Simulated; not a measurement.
# RhCe2Bi8, a composed functional: a self-consistent calculation at fixed positions

Program: an electronic-structure code (development build), plane waves with its own PAW datasets. The cell is a known structure type with other elements put in, at an estimated volume. It was generated, and needn't be a real material.

## Input

Lengths are in Å, energies in eV and positions fractional. Keys for the starting density, mixing and convergence are left out.

```yaml
crystal:
  lattice:
    - [4.911952, 0.0, 0.0]
    - [0.0, 4.911952, 0.0]
    - [0.0, 0.0, 12.889794]
  atoms:
    - { symbol: Rh, position: [0.0, 0.0, 0.0] }
    - { symbol: Ce, position: [0.0, 0.0, 0.30704] }
    - { symbol: Ce, position: [0.0, 0.0, 0.69296] }
    - { symbol: Bi, position: [0.5, 0.0, 0.5] }
    - { symbol: Bi, position: [0.0, 0.5, 0.5] }
    - { symbol: Bi, position: [0.5, 0.0, 0.11944] }
    - { symbol: Bi, position: [0.0, 0.5, 0.11944] }
    - { symbol: Bi, position: [0.5, 0.0, 0.88056] }
    - { symbol: Bi, position: [0.0, 0.5, 0.88056] }
    - { symbol: Bi, position: [0.5, 0.5, 0.30563] }
    - { symbol: Bi, position: [0.5, 0.5, 0.69437] }
kpoints:
  mp_grid: { grid: [4, 4, 2], shift: [0.5, 0.5, 0.5] }
magnetization:
  spin_polarized: false
scf:
  occupations: { method: fermi_dirac }
  lower_state_search: "off"
hamiltonian:
  pseudopotentials: { kind: paw }
  xc: { exchange: { slater: 0.3, rpw86: 0.7 }, correlation: lyp }
basis:
  ecutwfc: 420
```

## Result

- Free energy: -117997.1500 eV per cell, -10727.0136 eV per atom (its zero depends on the PAW datasets)
- Energy extrapolated to zero smearing: -117996.8276 eV per cell
- Valence electrons: 161
- k-points at the start of the run: 3
- Spin: not polarised

Electrons near each atom are the smooth valence density's integral over a sphere (radii in Å: Rh 1.40, Ce 1.40, Bi 1.40). The spheres may overlap, only waves up to 11 Å⁻¹ are summed, and the values aren't ionic charges.

| Atom | Electrons |
|---|---|
| Rh 1 | 16.26 |
| Ce 2 | 9.34 |
| Ce 3 | 9.34 |
| Bi 4 | 12.90 |
| Bi 5 | 12.90 |
| Bi 6 | 12.91 |
| Bi 7 | 12.91 |
| Bi 8 | 12.91 |
| Bi 9 | 12.91 |
| Bi 10 | 12.91 |
| Bi 11 | 12.91 |

Long-wave Fourier components of the smooth valence density, as its integral over the cell times exp(-iG·r), in electrons:

| h k l | d, Å | Re | Im |
|---|---|---|---|
| 0 0 1 | 12.890 | 12.1 | 0.00 |
| 0 0 2 | 6.445 | 10.6 | 0.00 |
| 0 1 0 | 4.912 | 7.29 | 0.00 |
| 1 0 0 | 4.912 | 7.29 | 0.00 |
| 0 1 1 | 4.590 | 16.1 | 0.00 |
| 0 1 -1 | 4.590 | 16.1 | 0.00 |
| 1 0 1 | 4.590 | 16.1 | 0.00 |
| 1 0 -1 | 4.590 | 16.1 | 0.00 |
| 0 0 3 | 4.297 | -3.52 | 0.00 |
| 0 1 2 | 3.907 | 18.4 | 0.00 |
| 0 1 -2 | 3.907 | 18.4 | 0.00 |
| 1 0 2 | 3.907 | 18.4 | 0.00 |
| 1 0 -2 | 3.907 | 18.4 | 0.00 |
| 1 1 0 | 3.473 | -13.1 | 0.00 |

This state isn't known to be the ground state.
